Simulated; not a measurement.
# In8O12, PBE: a self-consistent calculation at fixed positions

Program: an electronic-structure code (development build), plane waves with its own PAW datasets. The cell is a slab in vacuum. It was generated, and needn't be a real material.

## Input

Lengths are in Å, energies in eV and positions fractional. Keys for the starting density, mixing and convergence are left out.

```yaml
crystal:
  lattice:
    - [5.501782, 0.0, 0.0]
    - [0.101851, -8.110158, 0.0]
    - [0.0, 0.0, 22.57497793]
  atoms:
    - { symbol: In, position: [0.605618, 0.180307, 0.45274343] }
    - { symbol: In, position: [0.140747, 0.597458, 0.58957838] }
    - { symbol: In, position: [0.130153, 0.861485, 0.46387596] }
    - { symbol: In, position: [0.615501, 0.339883, 0.58347514] }
    - { symbol: In, position: [0.073334, 0.365261, 0.46898683] }
    - { symbol: In, position: [0.605827, 0.827999, 0.59370003] }
    - { symbol: In, position: [0.584281, 0.717152, 0.45461284] }
    - { symbol: In, position: [0.14769, 0.128839, 0.57364563] }
    - { symbol: O, position: [0.443796, 0.423076, 0.43539156] }
    - { symbol: O, position: [0.947865, 0.878649, 0.55837812] }
    - { symbol: O, position: [0.819912, 0.315926, 0.39410133] }
    - { symbol: O, position: [0.379684, 0.784984, 0.51872196] }
    - { symbol: O, position: [0.95152, 0.611497, 0.48709102] }
    - { symbol: O, position: [0.438326, 0.067711, 0.60589867] }
    - { symbol: O, position: [0.198396, 0.115785, 0.4865866] }
    - { symbol: O, position: [0.808862, 0.571522, 0.60501456] }
    - { symbol: O, position: [0.265198, 0.824531, 0.39989706] }
    - { symbol: O, position: [0.800822, 0.257057, 0.52780701] }
    - { symbol: O, position: [0.72687, 0.935524, 0.44186429] }
    - { symbol: O, position: [0.238462, 0.372075, 0.55901276] }
kpoints:
  mp_grid: { grid: [3, 3, 1], shift: [0.0, 0.0, 0.0] }
magnetization:
  spin_polarized: false
scf:
  occupations: { method: fermi_dirac }
hamiltonian:
  pseudopotentials: { kind: paw }
  xc: pbe
basis:
  ecutwfc: 420
efield:
  axis: 3
  dipole_correction: true
```

## Result

- Free energy: -51574.5570 eV per cell, -2578.7278 eV per atom (its zero depends on the PAW datasets)
- Energy extrapolated to zero smearing: -51574.3952 eV per cell
- Valence electrons: 176
- k-points at the start of the run: 5
- Spin: not polarised

Electrons near each atom are the smooth valence density's integral over a sphere (radii in Å: In 1.40, O 0.95). The spheres may overlap, only waves up to 11 Å⁻¹ are summed, and the values aren't ionic charges.

| Atom | Electrons |
|---|---|
| In 1 | 11.60 |
| In 2 | 11.77 |
| In 3 | 12.73 |
| In 4 | 12.03 |
| In 5 | 11.62 |
| In 6 | 11.49 |
| In 7 | 11.81 |
| In 8 | 12.14 |
| O 9 | 5.47 |
| O 10 | 5.57 |
| O 11 | 5.42 |
| O 12 | 5.82 |
| O 13 | 5.59 |
| O 14 | 5.71 |
| O 15 | 5.73 |
| O 16 | 5.66 |
| O 17 | 5.78 |
| O 18 | 5.88 |
| O 19 | 5.66 |
| O 20 | 5.75 |

Long-wave Fourier components of the smooth valence density, as its integral over the cell times exp(-iG·r), in electrons:

| h k l | d, Å | Re | Im |
|---|---|---|---|
| 0 0 1 | 22.575 | -159 | 13.9 |
| 0 0 2 | 11.287 | 113 | -20.5 |
| 0 1 0 | 8.110 | 1.75 | -0.91 |
| 0 1 1 | 7.633 | -2.51 | -1.01 |
| 0 1 -1 | 7.633 | -1.79 | 3.59 |
| 0 0 3 | 7.525 | -54.5 | 16.2 |
| 0 1 2 | 6.586 | 2.62 | 1.75 |
| 0 1 -2 | 6.586 | 3.53 | -6.02 |
| 0 0 4 | 5.644 | 1.91 | -1.99 |
| 0 1 3 | 5.516 | -1.11 | -1.59 |
| 0 1 -3 | 5.516 | -6.73 | 7.03 |
| 1 0 0 | 5.501 | -0.78 | -3.51 |
| 1 0 1 | 5.345 | 0.74 | 4.00 |
| 1 0 -1 | 5.345 | -2.23 | 4.37 |

This state isn't known to be the ground state.
